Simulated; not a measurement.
# V2I2Cl6N2, PBE: a self-consistent calculation at fixed positions

Program: an electronic-structure code (development build), plane waves with its own PAW datasets. The cell is disordered. It was generated, and needn't be a real material.

## Input

Lengths are in Å, energies in eV and positions fractional. Keys for the starting density, mixing and convergence are left out.

```yaml
crystal:
  lattice:
    - [7.499386, -0.092648, -0.167096]
    - [0.097717, 7.825362, 0.027905]
    - [-0.934713, 0.458554, 5.380635]
  atoms:
    - { symbol: V, position: [0.658726, 0.693009, 0.863662] }
    - { symbol: V, position: [0.377757, 0.333054, 0.622295] }
    - { symbol: I, position: [0.962632, 0.150764, 0.338821] }
    - { symbol: I, position: [0.027194, 0.590581, 0.627382] }
    - { symbol: Cl, position: [0.355223, 0.965318, 0.844846] }
    - { symbol: Cl, position: [0.988354, 0.937423, 0.836155] }
    - { symbol: Cl, position: [0.49286, 0.846589, 0.328947] }
    - { symbol: Cl, position: [0.663113, 0.507335, 0.372476] }
    - { symbol: Cl, position: [0.546306, 0.19696, 0.181485] }
    - { symbol: Cl, position: [0.315722, 0.554283, 0.094908] }
    - { symbol: "N", position: [0.982268, 0.490901, 0.124638] }
    - { symbol: "N", position: [0.149561, 0.797749, 0.256941] }
kpoints:
  mp_grid: { grid: [3, 3, 4], shift: [0.0, 0.5, 0.5] }
magnetization:
  spin_polarized: false
scf:
  occupations: { method: fermi_dirac }
  lower_state_search: "off"
hamiltonian:
  pseudopotentials: { kind: paw }
  xc: pbe
basis:
  ecutwfc: 420
```

## Result

- Free energy: -28078.4584 eV per cell, -2339.8715 eV per atom (its zero depends on the PAW datasets)
- Energy extrapolated to zero smearing: -28078.0384 eV per cell
- Valence electrons: 112
- k-points at the start of the run: 18
- Spin: not polarised

Electrons near each atom are the smooth valence density's integral over a sphere (radii in Å: V 1.40, I 1.40, Cl 1.28, N 1.02). The spheres may overlap, only waves up to 11 Å⁻¹ are summed, and the values aren't ionic charges.

| Atom | Electrons |
|---|---|
| V 1 | 11.26 |
| V 2 | 11.27 |
| I 3 | 14.85 |
| I 4 | 14.82 |
| Cl 5 | 6.07 |
| Cl 6 | 6.02 |
| Cl 7 | 6.03 |
| Cl 8 | 6.09 |
| Cl 9 | 6.06 |
| Cl 10 | 6.03 |
| N 11 | 4.17 |
| N 12 | 4.08 |

Long-wave Fourier components of the smooth valence density, as its integral over the cell times exp(-iG·r), in electrons:

| h k l | d, Å | Re | Im |
|---|---|---|---|
| 0 1 0 | 7.797 | -11.8 | 6.16 |
| 1 0 0 | 7.359 | 7.05 | -3.96 |
| 1 1 0 | 5.397 | -3.09 | 0.09 |
| 0 0 1 | 5.357 | -8.50 | -1.48 |
| 1 -1 0 | 5.307 | 4.05 | -1.36 |
| 1 0 -1 | 4.796 | -14.6 | 4.87 |
| 0 1 1 | 4.605 | -7.69 | 3.42 |
| 0 1 -1 | 4.247 | 19.0 | 19.6 |
| 1 -1 -1 | 4.212 | -12.7 | -9.31 |
| 1 0 1 | 3.979 | -5.23 | 0.33 |
| 1 1 -1 | 3.969 | 10.7 | 14.9 |
| 0 2 0 | 3.898 | 0.42 | -14.5 |
| 2 0 0 | 3.680 | 26.8 | 1.77 |
| 1 1 1 | 3.655 | -11.0 | -24.7 |

This state isn't known to be the ground state.
